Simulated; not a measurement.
# HoGa, r2SCAN: a self-consistent calculation at fixed positions

Program: an electronic-structure code (development build), plane waves with its own PAW datasets. The cell is a known structure type with other elements put in, at an estimated volume. It was generated, and needn't be a real material.

## Input

Lengths are in Å, energies in eV and positions fractional. Keys for the starting density, mixing and convergence are left out.

```yaml
crystal:
  lattice:
    - [3.438031, 0.0, 0.0]
    - [0.0, 3.438031, 0.0]
    - [0.0, 0.0, 3.438031]
  atoms:
    - { symbol: Ho, position: [0.0, 0.0, 0.0] }
    - { symbol: Ga, position: [0.5, 0.5, 0.5] }
kpoints:
  mp_grid: { grid: [5, 5, 5], shift: [0.0, 0.0, 0.0] }
magnetization:
  spin_polarized: false
scf:
  occupations: { method: gaussian, width: 0.0198 }
  lower_state_search: standard
hamiltonian:
  pseudopotentials: { kind: paw }
  xc: r2scan
basis:
  ecutwfc: 500
```

## Result

- Free energy: -15119.1254 eV per cell, -7559.5627 eV per atom (its zero depends on the PAW datasets)
- Energy extrapolated to zero smearing: -15119.1229 eV per cell
- Valence electrons: 34
- k-points at the start of the run: 63 (the crystal's symmetry wasn't imposed)
- Spin: not polarised

Electrons near each atom are the smooth valence density's integral over a sphere (radii in Å: Ho 1.40, Ga 1.40). The spheres may overlap, only waves up to 11 Å⁻¹ are summed, and the values aren't ionic charges.

| Atom | Electrons |
|---|---|
| Ho 1 | 19.03 |
| Ga 2 | 12.17 |

Long-wave Fourier components of the smooth valence density, as the integral over the cell of the density times exp(-iG·r), in electrons:

| h k l | d, Å | Re | Im |
|---|---|---|---|
| 0 0 1 | 3.438 | 4.96 | 0.00 |
| 0 1 0 | 3.438 | 4.96 | 0.00 |
| 1 0 0 | 3.438 | 4.96 | 0.00 |
| 0 1 1 | 2.431 | 19.4 | 0.00 |
| 0 1 -1 | 2.431 | 19.4 | 0.00 |
| 1 0 1 | 2.431 | 19.4 | 0.00 |
| 1 0 -1 | 2.431 | 19.4 | 0.00 |
| 1 1 0 | 2.431 | 19.4 | 0.00 |
| 1 -1 0 | 2.431 | 19.4 | 0.00 |
| 1 1 1 | 1.985 | 2.57 | 0.00 |
| 1 1 -1 | 1.985 | 2.57 | 0.00 |
| 1 -1 1 | 1.985 | 2.57 | 0.00 |
| 1 -1 -1 | 1.985 | 2.57 | 0.00 |
| 0 0 2 | 1.719 | 13.7 | 0.00 |

This state isn't known to be the ground state. Spin polarisation was switched off, and a magnetic state may lie much lower.
